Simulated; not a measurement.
# Fe2O4Tl2, a composed functional: a self-consistent calculation at fixed positions

Program: an electronic-structure code (development build), plane waves with its own PAW datasets. The cell is strained, with displaced atoms. It was generated, and needn't be a real material.

## Input

Lengths are in Å, energies in eV and positions fractional. Keys for the starting density, mixing and convergence are left out.

```yaml
crystal:
  lattice:
    - [5.459175, 0.041656, -0.04124]
    - [-2.693512, 4.698062, 0.037097]
    - [-0.060253, -3.129221, 4.780923]
  atoms:
    - { symbol: Fe, position: [0.345652, 0.721643, 0.098604] }
    - { symbol: Fe, position: [0.640612, 0.26717, 0.885164] }
    - { symbol: O, position: [0.494617, 0.991283, 0.480813] }
    - { symbol: O, position: [0.513282, 0.006772, 0.996171] }
    - { symbol: O, position: [0.999941, 0.492828, 0.993685] }
    - { symbol: O, position: [0.499707, 0.488233, 0.994768] }
    - { symbol: Tl, position: [0.134841, 0.262377, 0.375405] }
    - { symbol: Tl, position: [0.874776, 0.763214, 0.636245] }
kpoints:
  mp_grid: { grid: [2, 3, 2], shift: [0, 0, 0] }
magnetization:
  spin_polarized: false
scf:
  occupations: { method: fermi_dirac, width: 0.0184 }
hamiltonian:
  pseudopotentials: { kind: paw }
  xc:
    exchange: pbe
    correlation: pbe
    exx: { coeff: 0.172, omega: 0.235 }
basis:
  ecutwfc: 420
```

## Result

The hybrid ran on the mesh above. Its free energy and density were then corrected to a 4×5×4 mesh, by adding the change that a PBE run showed between the two meshes.

- Free energy: -34113.2189 eV per cell, -4264.1524 eV per atom (its zero depends on the PAW datasets)
- Valence electrons: 82
- k-points at the start of the run: 8
- Spin: not polarised

Electrons near each atom are the smooth valence density's integral over a sphere (radii in Å: Fe 1.40, O 0.95, Tl 1.40). The spheres may overlap, only waves up to 11 Å⁻¹ are summed, and the values aren't ionic charges.

| Atom | Electrons |
|---|---|
| Fe 1 | 18.29 |
| Fe 2 | 18.50 |
| O 3 | 5.63 |
| O 4 | 5.83 |
| O 5 | 6.05 |
| O 6 | 5.86 |
| Tl 7 | 11.13 |
| Tl 8 | 11.14 |

Long-wave Fourier components of the smooth valence density, as its integral over the cell times exp(-iG·r), in electrons:

| h k l | d, Å | Re | Im |
|---|---|---|---|
| 0 0 1 | 4.791 | 18.8 | 1.44 |
| 1 0 0 | 4.503 | -13.9 | -0.84 |
| 1 -1 0 | 4.484 | -15.8 | 0.73 |
| 0 1 -1 | 4.474 | -16.4 | -0.53 |
| 1 0 -1 | 3.984 | 1.83 | 0.05 |
| 0 1 0 | 3.957 | -3.50 | -0.68 |
| 1 -1 1 | 3.900 | -2.86 | 0.27 |
| 1 -1 -1 | 2.877 | -35.0 | -0.62 |
| 1 0 1 | 2.854 | -34.2 | -0.18 |
| 0 1 -2 | 2.849 | -34.8 | 0.47 |
| 1 1 -1 | 2.744 | 33.6 | 0.33 |
| 2 -1 0 | 2.729 | 33.5 | 1.36 |
| 1 -2 1 | 2.708 | 33.4 | 2.00 |
| 1 0 -2 | 2.471 | -3.29 | 0.14 |

This state isn't known to be the ground state.
